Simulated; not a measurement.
# Tl3Y, r2SCAN: a self-consistent calculation at fixed positions

Program: an electronic-structure code (development build), plane waves with its own PAW datasets. The cell matches entry 1540062 of the Crystallography Open Database, at 1.042 times its volume per atom.

## Input

Lengths are in Å, energies in eV and positions fractional. Keys for the starting density, mixing and convergence are left out.

```yaml
crystal:
  lattice:
    - [4.74330959, 0.0, 0.0]
    - [0.0, 4.74330959, 0.0]
    - [0.0, 0.0, 4.74330959]
  atoms:
    - { symbol: Tl, position: [0.0, 0.5, 0.5] }
    - { symbol: Tl, position: [0.5, 0.0, 0.5] }
    - { symbol: Tl, position: [0.5, 0.5, 0.0] }
    - { symbol: "Y", position: [0.0, 0.0, 0.0] }
kpoints:
  mp_grid: { grid: [4, 4, 4], shift: [0.0, 0.0, 0.0] }
magnetization:
  spin_polarized: false
scf:
  occupations: { method: fermi_dirac }
  lower_state_search: "off"
hamiltonian:
  pseudopotentials: { kind: paw }
  xc: r2scan
basis:
  ecutwfc: 500
```

## Result

- Free energy: -38236.8596 eV per cell, -9559.2149 eV per atom (its zero depends on the PAW datasets)
- Energy extrapolated to zero smearing: -38236.8318 eV per cell
- Valence electrons: 50
- k-points at the start of the run: 10
- Spin: not polarised

Electrons near each atom are the smooth valence density's integral over a sphere (radii in Å: Tl 1.40, Y 1.40). The spheres may overlap, only waves up to 11 Å⁻¹ are summed, and the values aren't ionic charges.

| Atom | Electrons |
|---|---|
| Tl 1 | 11.35 |
| Tl 2 | 11.35 |
| Tl 3 | 11.35 |
| Y 4 | 8.77 |

Long-wave Fourier components of the smooth valence density, as its integral over the cell times exp(-iG·r), in electrons:

| h k l | d, Å | Re | Im |
|---|---|---|---|
| 0 0 1 | 4.743 | -2.13 | 0.00 |
| 0 1 0 | 4.743 | -2.13 | 0.00 |
| 1 0 0 | 4.743 | -2.13 | 0.00 |
| 0 1 1 | 3.354 | -2.00 | 0.00 |
| 0 1 -1 | 3.354 | -2.00 | 0.00 |
| 1 0 1 | 3.354 | -2.00 | 0.00 |
| 1 0 -1 | 3.354 | -2.00 | 0.00 |
| 1 1 0 | 3.354 | -2.00 | 0.00 |
| 1 -1 0 | 3.354 | -2.00 | 0.00 |
| 1 1 1 | 2.739 | 23.3 | 0.00 |
| 1 1 -1 | 2.739 | 23.3 | 0.00 |
| 1 -1 1 | 2.739 | 23.3 | 0.00 |
| 1 -1 -1 | 2.739 | 23.3 | 0.00 |
| 0 0 2 | 2.372 | 19.0 | 0.00 |

This state isn't known to be the ground state.
